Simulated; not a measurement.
# WCu5, PBEsol: a self-consistent calculation at fixed positions

Program: an electronic-structure code (development build), plane waves with its own PAW datasets. The cell is a known structure type with other elements put in, at an estimated volume. It was generated, and needn't be a real material.

## Input

Lengths are in Å, energies in eV and positions fractional. Keys for the starting density, mixing and convergence are left out.

```yaml
crystal:
  lattice:
    - [0.0, 3.369114, 3.369114]
    - [3.369114, 0.0, 3.369114]
    - [3.369114, 3.369114, 0.0]
  atoms:
    - { symbol: W, position: [0.0, 0.0, 0.0] }
    - { symbol: Cu, position: [0.25, 0.25, 0.25] }
    - { symbol: Cu, position: [0.625, 0.625, 0.625] }
    - { symbol: Cu, position: [0.125, 0.625, 0.625] }
    - { symbol: Cu, position: [0.625, 0.625, 0.125] }
    - { symbol: Cu, position: [0.625, 0.125, 0.625] }
kpoints:
  mp_grid: { grid: [5, 5, 5], shift: [0.0, 0.0, 0.0] }
magnetization:
  spin_polarized: false
scf:
  occupations: { method: fermi_dirac, width: 0.0202 }
  lower_state_search: "off"
hamiltonian:
  pseudopotentials: { kind: paw }
  xc: pbesol
basis:
  ecutwfc: 420
```

## Result

- Free energy: -43198.0794 eV per cell, -7199.6799 eV per atom (its zero depends on the PAW datasets)
- Energy extrapolated to zero smearing: -43198.0731 eV per cell
- Valence electrons: 109
- k-points at the start of the run: 10
- Spin: not polarised

Electrons near each atom are the smooth valence density's integral over a sphere (radii in Å: W 1.40, Cu 1.40). The spheres may overlap, only waves up to 11 Å⁻¹ are summed, and the values aren't ionic charges.

| Atom | Electrons |
|---|---|
| W 1 | 12.18 |
| Cu 2 | 18.57 |
| Cu 3 | 18.93 |
| Cu 4 | 18.93 |
| Cu 5 | 18.93 |
| Cu 6 | 18.93 |

Long-wave Fourier components of the smooth valence density, as its integral over the cell times exp(-iG·r), in electrons:

| h k l | d, Å | Re | Im |
|---|---|---|---|
| 0 0 1 | 3.890 | -13.4 | 6.66 |
| 0 1 0 | 3.890 | -13.4 | 6.66 |
| 1 0 0 | 3.890 | -13.4 | 6.66 |
| 1 1 1 | 3.890 | -13.4 | -6.66 |
| 0 1 1 | 3.369 | -7.09 | 0.00 |
| 1 0 1 | 3.369 | -7.09 | 0.00 |
| 1 1 0 | 3.369 | -7.09 | 0.00 |
| 0 1 -1 | 2.382 | 18.1 | 0.00 |
| 1 0 -1 | 2.382 | 18.1 | 0.00 |
| 1 1 2 | 2.382 | 18.1 | 0.00 |
| 1 2 1 | 2.382 | 18.1 | 0.00 |
| 1 -1 0 | 2.382 | 18.1 | 0.00 |
| 2 1 1 | 2.382 | 18.1 | 0.00 |
| 0 1 2 | 2.032 | 20.2 | 27.7 |

This state isn't known to be the ground state.
